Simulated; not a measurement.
# K4P2S8Pd2, PBE: a self-consistent calculation at fixed positions

Program: an electronic-structure code (development build), plane waves with its own PAW datasets. The cell is a known structure type with other elements put in, then strained and with its atoms displaced. It was generated, and needn't be a real material.

## Input

Lengths are in Å, energies in eV and positions fractional. Keys for the starting density, mixing and convergence are left out.

```yaml
crystal:
  lattice:
    - [6.385626, -0.002455, -0.002373]
    - [-0.002542, 6.61604, 0.000238]
    - [-0.438612, 0.0005, 9.280571]
  atoms:
    - { symbol: K, position: [0.465677, 0.252898, 0.840697] }
    - { symbol: K, position: [0.547874, 0.751918, 0.164329] }
    - { symbol: P, position: [0.256743, 0.245809, 0.281849] }
    - { symbol: P, position: [0.726441, 0.746595, 0.726644] }
    - { symbol: S, position: [0.309771, 0.251905, 0.495462] }
    - { symbol: S, position: [0.680239, 0.758743, 0.499523] }
    - { symbol: S, position: [0.900591, 0.998389, 0.759144] }
    - { symbol: S, position: [0.093277, 0.502474, 0.244706] }
    - { symbol: S, position: [0.092348, 0.992842, 0.228727] }
    - { symbol: S, position: [0.911235, 0.500009, 0.764747] }
    - { symbol: Pd, position: [0.99406, 0.506522, 0.004794] }
    - { symbol: Pd, position: [0.017881, 0.998178, 0.998861] }
    - { symbol: K, position: [0.793957, 0.247285, 0.463509] }
    - { symbol: K, position: [0.211215, 0.730084, 0.529679] }
    - { symbol: S, position: [0.528389, 0.240777, 0.178275] }
    - { symbol: S, position: [0.464661, 0.752052, 0.830196] }
kpoints:
  mp_grid: { grid: [3, 3, 2], shift: [0.5, 0.5, 0.0] }
magnetization:
  spin_polarized: false
scf:
  occupations: { method: fermi_dirac }
  lower_state_search: "off"
hamiltonian:
  pseudopotentials: { kind: paw }
  xc: pbe
basis:
  ecutwfc: 420
```

## Result

- Free energy: -28835.3794 eV per cell, -1802.2112 eV per atom (its zero depends on the PAW datasets)
- Energy extrapolated to zero smearing: -28835.3019 eV per cell
- Valence electrons: 130
- k-points at the start of the run: 10
- Spin: not polarised

Electrons near each atom are the smooth valence density's integral over a sphere (radii in Å: K 1.40, P 1.39, S 1.32, Pd 1.40). The spheres may overlap, only waves up to 11 Å⁻¹ are summed, and the values aren't ionic charges.

| Atom | Electrons |
|---|---|
| K 1 | 7.82 |
| K 2 | 7.82 |
| P 3 | 5.82 |
| P 4 | 5.71 |
| S 5 | 5.51 |
| S 6 | 5.39 |
| S 7 | 5.57 |
| S 8 | 5.59 |
| S 9 | 5.67 |
| S 10 | 5.57 |
| Pd 11 | 17.28 |
| Pd 12 | 17.35 |
| K 13 | 7.85 |
| K 14 | 7.86 |
| S 15 | 5.47 |
| S 16 | 5.52 |

Long-wave Fourier components of the smooth valence density, as its integral over the cell times exp(-iG·r), in electrons:

| h k l | d, Å | Re | Im |
|---|---|---|---|
| 0 0 1 | 9.280 | 20.9 | -1.15 |
| 0 1 0 | 6.616 | -0.26 | 1.17 |
| 1 0 0 | 6.378 | 23.5 | -0.93 |
| 0 1 1 | 5.387 | -5.04 | 0.96 |
| 0 1 -1 | 5.387 | 7.02 | 1.11 |
| 1 0 -1 | 5.377 | 30.4 | -0.01 |
| 1 0 1 | 5.144 | 11.3 | -1.29 |
| 0 0 2 | 4.640 | 17.2 | 0.76 |
| 1 -1 0 | 4.594 | 1.81 | -1.23 |
| 1 1 0 | 4.590 | -3.28 | -0.39 |
| 1 -1 -1 | 4.174 | 1.83 | -5.11 |
| 1 1 -1 | 4.171 | -0.72 | -3.17 |
| 1 -1 1 | 4.062 | 8.23 | -4.32 |
| 1 1 1 | 4.060 | -8.24 | -1.09 |

This state isn't known to be the ground state.
